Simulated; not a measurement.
# Zn4Te4, PBE: a self-consistent calculation at fixed positions

Program: an electronic-structure code (development build), plane waves with its own PAW datasets. The cell is strained, with displaced atoms. It was generated, and needn't be a real material.

## Input

Lengths are in Å, energies in eV and positions fractional. Keys for the starting density, mixing and convergence are left out.

```yaml
crystal:
  lattice:
    - [-3.060414, 0.000266, 3.058609]
    - [3.055797, -6.114691, 3.053459]
    - [3.059197, 6.118624, 3.057924]
  atoms:
    - { symbol: Zn, position: [0.984005, 0.039763, 0.003215] }
    - { symbol: Zn, position: [0.04935, 0.508523, 0.529762] }
    - { symbol: Zn, position: [0.519564, 0.008447, 0.504235] }
    - { symbol: Zn, position: [0.506332, 0.522235, 0.000872] }
    - { symbol: Te, position: [0.009212, 0.136247, 0.382645] }
    - { symbol: Te, position: [0.974314, 0.654245, 0.870652] }
    - { symbol: Te, position: [0.498895, 0.113675, 0.84817] }
    - { symbol: Te, position: [0.474934, 0.621042, 0.383169] }
kpoints:
  mp_grid: { grid: [4, 3, 3], shift: [0.5, 0.0, 0.5] }
magnetization:
  spin_polarized: false
scf:
  occupations: { method: fermi_dirac }
  lower_state_search: "off"
hamiltonian:
  pseudopotentials: { kind: paw }
  xc: pbe
basis:
  ecutwfc: 420
```

## Result

- Free energy: -41198.9350 eV per cell, -5149.8669 eV per atom (its zero depends on the PAW datasets)
- Energy extrapolated to zero smearing: -41198.9350 eV per cell
- Valence electrons: 112
- k-points at the start of the run: 18
- Spin: not polarised

Electrons near each atom are the smooth valence density's integral over a sphere (radii in Å: Zn 1.40, Te 1.40). The spheres may overlap, only waves up to 11 Å⁻¹ are summed, and the values aren't ionic charges.

| Atom | Electrons |
|---|---|
| Zn 1 | 11.22 |
| Zn 2 | 11.41 |
| Zn 3 | 11.33 |
| Zn 4 | 11.08 |
| Te 5 | 14.22 |
| Te 6 | 14.25 |
| Te 7 | 14.27 |
| Te 8 | 14.21 |

Long-wave Fourier components of the smooth valence density, as the integral over the cell of the density times exp(-iG·r), in electrons:

| h k l | d, Å | Re | Im |
|---|---|---|---|
| 0 0 1 | 7.063 | -2.93 | 4.90 |
| 0 1 0 | 7.057 | 1.45 | 0.32 |
| 0 1 -1 | 6.117 | 2.63 | 0.47 |
| 1 0 0 | 4.327 | -0.47 | -1.16 |
| 0 1 1 | 4.323 | -0.61 | 3.09 |
| 1 0 -1 | 3.690 | 3.85 | 5.79 |
| 1 -1 0 | 3.690 | 1.07 | 6.48 |
| 0 1 -2 | 3.689 | -0.64 | -2.64 |
| 1 0 1 | 3.689 | -0.79 | 5.91 |
| 1 1 0 | 3.688 | 0.31 | 2.05 |
| 0 2 -1 | 3.687 | -4.05 | -2.99 |
| 1 -1 1 | 3.533 | 40.5 | -42.9 |
| 1 1 -1 | 3.532 | 35.9 | 36.8 |
| 0 0 2 | 3.532 | 33.8 | 37.8 |

This state isn't known to be the ground state.
